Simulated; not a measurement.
# In3La, r2SCAN: a self-consistent calculation at fixed positions

Program: an electronic-structure code (development build), plane waves with its own PAW datasets. The cell is a known structure type with other elements put in, at an estimated volume. It was generated, and needn't be a real material.

## Input

Lengths are in Å, energies in eV and positions fractional. Keys for the starting density, mixing and convergence are left out.

```yaml
crystal:
  lattice:
    - [4.760315, 0.0, 0.0]
    - [0.0, 4.760315, 0.0]
    - [0.0, 0.0, 4.760315]
  atoms:
    - { symbol: In, position: [0.0, 0.5, 0.5] }
    - { symbol: In, position: [0.5, 0.0, 0.5] }
    - { symbol: In, position: [0.5, 0.5, 0.0] }
    - { symbol: La, position: [0.0, 0.0, 0.0] }
kpoints:
  mp_grid: { grid: [4, 4, 4], shift: [0.0, 0.0, 0.0] }
magnetization:
  spin_polarized: false
scf:
  occupations: { method: gaussian, width: 0.1823 }
  lower_state_search: "off"
hamiltonian:
  pseudopotentials: { kind: paw }
  xc: r2scan
basis:
  ecutwfc: 500
```

## Result

- Free energy: -23102.5504 eV per cell, -5775.6376 eV per atom (its zero depends on the PAW datasets)
- Energy extrapolated to zero smearing: -23102.5285 eV per cell
- Valence electrons: 50
- k-points at the start of the run: 10
- Spin: not polarised

Electrons near each atom are the smooth valence density's integral over a sphere (radii in Å: In 1.40, La 1.40). The spheres may overlap, only waves up to 11 Å⁻¹ are summed, and the values aren't ionic charges.

| Atom | Electrons |
|---|---|
| In 1 | 11.45 |
| In 2 | 11.45 |
| In 3 | 11.45 |
| La 4 | 8.23 |

Long-wave Fourier components of the smooth valence density, as its integral over the cell times exp(-iG·r), in electrons:

| h k l | d, Å | Re | Im |
|---|---|---|---|
| 0 0 1 | 4.760 | -3.16 | 0.00 |
| 0 1 0 | 4.760 | -3.16 | 0.00 |
| 1 0 0 | 4.760 | -3.16 | 0.00 |
| 0 1 1 | 3.366 | -3.64 | 0.00 |
| 0 1 -1 | 3.366 | -3.64 | 0.00 |
| 1 0 1 | 3.366 | -3.64 | 0.00 |
| 1 0 -1 | 3.366 | -3.64 | 0.00 |
| 1 1 0 | 3.366 | -3.64 | 0.00 |
| 1 -1 0 | 3.366 | -3.64 | 0.00 |
| 1 1 1 | 2.748 | 24.2 | 0.00 |
| 1 1 -1 | 2.748 | 24.2 | 0.00 |
| 1 -1 1 | 2.748 | 24.2 | 0.00 |
| 1 -1 -1 | 2.748 | 24.2 | 0.00 |
| 0 0 2 | 2.380 | 20.2 | 0.00 |

This state isn't known to be the ground state.
